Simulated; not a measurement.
# Al2La2Cs2S6, PBE: a self-consistent calculation at fixed positions

Program: an electronic-structure code (development build), plane waves with its own PAW datasets. The cell is a known structure type with other elements put in, then strained and with its atoms displaced. It was generated, and needn't be a real material.

## Input

Lengths are in Å, energies in eV and positions fractional. Keys for the starting density, mixing and convergence are left out.

```yaml
crystal:
  lattice:
    - [4.194728, -0.121019, 0.025147]
    - [2.313647, -7.151174, -0.280675]
    - [-0.065179, -0.425302, -10.823354]
  atoms:
    - { symbol: Al, position: [0.440178, 0.063046, 0.739046] }
    - { symbol: Al, position: [0.50756, 0.918854, 0.245486] }
    - { symbol: La, position: [0.031061, 0.004097, 0.981935] }
    - { symbol: La, position: [0.98175, 0.036596, 0.506503] }
    - { symbol: Cs, position: [0.810513, 0.483916, 0.769917] }
    - { symbol: Cs, position: [0.218242, 0.484849, 0.253316] }
    - { symbol: S, position: [0.394926, 0.241312, 0.924351] }
    - { symbol: S, position: [0.549302, 0.806238, 0.428436] }
    - { symbol: S, position: [0.618633, 0.714373, 0.049575] }
    - { symbol: S, position: [0.358118, 0.278665, 0.533639] }
    - { symbol: S, position: [0.071982, 0.847764, 0.756875] }
    - { symbol: S, position: [0.887906, 0.17526, 0.244711] }
kpoints:
  mp_grid: { grid: [5, 3, 2], shift: [0.5, 0.5, 0.0] }
magnetization:
  spin_polarized: false
scf:
  occupations: { method: fermi_dirac }
  lower_state_search: "off"
hamiltonian:
  pseudopotentials: { kind: paw }
  xc: pbe
basis:
  ecutwfc: 420
```

## Result

- Free energy: -30342.4230 eV per cell, -2528.5353 eV per atom (its zero depends on the PAW datasets)
- Energy extrapolated to zero smearing: -30342.3134 eV per cell
- Valence electrons: 82
- k-points at the start of the run: 16
- Spin: not polarised

Electrons near each atom are the smooth valence density's integral over a sphere (radii in Å: Al 1.40, La 1.40, Cs 1.40, S 1.32). The spheres may overlap, only waves up to 11 Å⁻¹ are summed, and the values aren't ionic charges.

| Atom | Electrons |
|---|---|
| Al 1 | 2.00 |
| Al 2 | 2.15 |
| La 3 | 8.30 |
| La 4 | 8.34 |
| Cs 5 | 6.75 |
| Cs 6 | 6.75 |
| S 7 | 5.45 |
| S 8 | 5.53 |
| S 9 | 5.28 |
| S 10 | 5.37 |
| S 11 | 5.36 |
| S 12 | 5.29 |

Long-wave Fourier components of the smooth valence density, as its integral over the cell times exp(-iG·r), in electrons:

| h k l | d, Å | Re | Im |
|---|---|---|---|
| 0 0 1 | 10.796 | 0.91 | 1.04 |
| 0 1 0 | 7.064 | 12.5 | -4.20 |
| 0 1 1 | 6.144 | -1.77 | 4.20 |
| 0 1 -1 | 5.703 | -1.95 | 0.97 |
| 0 0 2 | 5.398 | 4.15 | 5.48 |
| 0 1 2 | 4.467 | 16.6 | 0.65 |
| 0 1 -2 | 4.130 | 14.5 | -2.33 |
| 1 1 0 | 4.083 | 4.50 | -2.84 |
| 1 0 0 | 3.952 | 6.50 | -1.85 |
| 1 1 1 | 3.830 | 1.42 | -1.32 |
| 1 1 -1 | 3.809 | -0.29 | -2.41 |
| 1 0 -1 | 3.757 | 1.56 | -1.60 |
| 1 0 1 | 3.667 | -0.32 | 3.65 |
| 0 0 3 | 3.599 | -3.17 | 1.99 |

This state isn't known to be the ground state.
